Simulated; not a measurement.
# N2H12B2, a composed functional: a self-consistent calculation at fixed positions

Program: an electronic-structure code (development build), plane waves with its own PAW datasets. The cell is strained, with displaced atoms. It was generated, and needn't be a real material.

## Input

Lengths are in Å, energies in eV and positions fractional. Keys for the starting density, mixing and convergence are left out.

```yaml
crystal:
  lattice:
    - [5.513042, 0.007544, 0.031192]
    - [0.006833, 4.955494, -0.034167]
    - [0.028828, -0.03486, 5.065578]
  atoms:
    - { symbol: "N", position: [0.990409, 0.227411, 0.303607] }
    - { symbol: "N", position: [0.511793, 0.769719, 0.819335] }
    - { symbol: H, position: [0.006467, 0.453664, 0.335351] }
    - { symbol: H, position: [0.509427, 0.547078, 0.852849] }
    - { symbol: H, position: [0.152772, 0.138012, 0.388116] }
    - { symbol: H, position: [0.368365, 0.850191, 0.894081] }
    - { symbol: H, position: [0.86056, 0.153439, 0.395265] }
    - { symbol: H, position: [0.642621, 0.843074, 0.908424] }
    - { symbol: B, position: [0.004079, 0.184257, 0.009662] }
    - { symbol: B, position: [0.487345, 0.802582, 0.498416] }
    - { symbol: H, position: [0.007489, 0.958103, 0.951697] }
    - { symbol: H, position: [0.491659, 0.038759, 0.439957] }
    - { symbol: H, position: [0.174444, 0.277544, 0.896301] }
    - { symbol: H, position: [0.297563, 0.723929, 0.397107] }
    - { symbol: H, position: [0.826233, 0.268463, 0.914063] }
    - { symbol: H, position: [0.686041, 0.740219, 0.39975] }
kpoints:
  mp_grid: { grid: [3, 4, 4], shift: [0.5, 0.0, 0.5] }
magnetization:
  spin_polarized: false
scf:
  occupations: { method: fermi_dirac }
  lower_state_search: "off"
hamiltonian:
  pseudopotentials: { kind: paw }
  xc: { exchange: r2scan, correlation: pbesol }
basis:
  ecutwfc: 500
```

## Result

- Free energy: -1283.3923 eV per cell, -80.2120 eV per atom (its zero depends on the PAW datasets)
- Energy extrapolated to zero smearing: -1283.3923 eV per cell
- Valence electrons: 28
- k-points at the start of the run: 24
- Spin: not polarised

Electrons near each atom are the smooth valence density's integral over a sphere (radii in Å: N 1.02, H 0.66, B 1.15). The spheres may overlap, only waves up to 11 Å⁻¹ are summed, and the values aren't ionic charges.

| Atom | Electrons |
|---|---|
| N 1 | 5.61 |
| N 2 | 5.65 |
| H 3 | 0.76 |
| H 4 | 0.78 |
| H 5 | 0.83 |
| H 6 | 1.08 |
| H 7 | 1.14 |
| H 8 | 1.14 |
| B 9 | 4.03 |
| B 10 | 3.54 |
| H 11 | 0.85 |
| H 12 | 0.81 |
| H 13 | 0.81 |
| H 14 | 0.78 |
| H 15 | 0.83 |
| H 16 | 0.78 |

Long-wave Fourier components of the smooth valence density, as its integral over the cell times exp(-iG·r), in electrons:

| h k l | d, Å | Re | Im |
|---|---|---|---|
| 1 0 0 | 5.513 | 0.18 | 0.25 |
| 0 0 1 | 5.065 | 0.64 | -0.53 |
| 0 1 0 | 4.955 | 4.43 | 0.10 |
| 1 0 1 | 3.751 | 1.36 | -7.61 |
| 1 0 -1 | 3.709 | 1.49 | 8.15 |
| 1 1 0 | 3.691 | 0.17 | -13.8 |
| 1 -1 0 | 3.680 | 0.17 | 13.7 |
| 0 1 -1 | 3.567 | 6.95 | -0.58 |
| 0 1 1 | 3.518 | -6.71 | -0.97 |
| 1 -1 1 | 3.003 | 2.29 | 0.83 |
| 1 1 -1 | 2.986 | 1.66 | 0.16 |
| 1 1 1 | 2.979 | 1.45 | -1.19 |
| 1 -1 -1 | 2.952 | 1.98 | 0.27 |
| 2 0 0 | 2.756 | 8.90 | -0.12 |

This state isn't known to be the ground state.
